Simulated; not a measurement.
# Ba4Mg8, PBE: a self-consistent calculation at fixed positions

Program: an electronic-structure code (development build), plane waves with its own PAW datasets. The cell is a slab in vacuum. It was generated, and needn't be a real material.

## Input

Lengths are in Å, energies in eV and positions fractional. Keys for the starting density, mixing and convergence are left out.

```yaml
crystal:
  lattice:
    - [12.695818, 0.0, 0.0]
    - [-1.91858, -6.723877, 0.0]
    - [0.0, 0.0, 13.983523]
  atoms:
    - { symbol: Ba, position: [0.159556, 0.108446, 0.216832] }
    - { symbol: Ba, position: [0.71663, 0.4142, 0.255734] }
    - { symbol: Ba, position: [0.495209, 0.230594, 0.100241] }
    - { symbol: Ba, position: [0.037277, 0.51948, 0.111309] }
    - { symbol: Mg, position: [0.453908, 0.051775, 0.352064] }
    - { symbol: Mg, position: [0.772048, 0.132001, 0.013967] }
    - { symbol: Mg, position: [0.340985, 0.738439, 0.139953] }
    - { symbol: Mg, position: [0.7585, 0.667882, 0.008558] }
    - { symbol: Mg, position: [0.446031, 0.542627, 0.301947] }
    - { symbol: Mg, position: [0.871261, 0.948924, 0.202507] }
    - { symbol: Mg, position: [0.959704, 0.023452, 0.010571] }
    - { symbol: Mg, position: [0.628139, 0.865485, 0.173783] }
kpoints:
  mp_grid: { grid: [2, 3, 1], shift: [0.0, 0.5, 0.0] }
magnetization:
  spin_polarized: false
scf:
  occupations: { method: fermi_dirac }
  lower_state_search: "off"
hamiltonian:
  pseudopotentials: { kind: paw }
  xc: pbe
basis:
  ecutwfc: 420
```

## Result

- Free energy: -39182.8817 eV per cell, -3265.2401 eV per atom (its zero depends on the PAW datasets)
- Energy extrapolated to zero smearing: -39182.6390 eV per cell
- Valence electrons: 120
- k-points at the start of the run: 4
- Spin: not polarised

Electrons near each atom are the smooth valence density's integral over a sphere (radii in Å: Ba 1.40, Mg 1.40). The spheres may overlap, only waves up to 11 Å⁻¹ are summed, and the values aren't ionic charges.

| Atom | Electrons |
|---|---|
| Ba 1 | 7.33 |
| Ba 2 | 7.36 |
| Ba 3 | 7.36 |
| Ba 4 | 7.33 |
| Mg 5 | 8.69 |
| Mg 6 | 8.81 |
| Mg 7 | 8.75 |
| Mg 8 | 8.74 |
| Mg 9 | 8.73 |
| Mg 10 | 8.81 |
| Mg 11 | 8.87 |
| Mg 12 | 8.80 |

Long-wave Fourier components of the smooth valence density, as its integral over the cell times exp(-iG·r), in electrons:

| h k l | d, Å | Re | Im |
|---|---|---|---|
| 0 0 1 | 13.983 | 50.3 | -74.8 |
| 1 0 0 | 12.209 | -9.69 | 20.5 |
| 1 0 1 | 9.197 | 18.2 | 36.0 |
| 1 0 -1 | 9.197 | 12.7 | 4.87 |
| 0 0 2 | 6.992 | -8.74 | -29.4 |
| 0 1 0 | 6.724 | 17.3 | 2.80 |
| 1 -1 0 | 6.720 | 8.29 | 8.15 |
| 2 0 0 | 6.104 | 4.30 | 14.0 |
| 1 0 2 | 6.067 | 19.7 | 3.25 |
| 1 0 -2 | 6.067 | 12.0 | 23.4 |
| 0 1 1 | 6.060 | 12.9 | -3.19 |
| 0 1 -1 | 6.060 | 6.28 | 12.0 |
| 1 -1 1 | 6.057 | 10.0 | 6.64 |
| 1 -1 -1 | 6.057 | 1.15 | 13.8 |

This state isn't known to be the ground state.
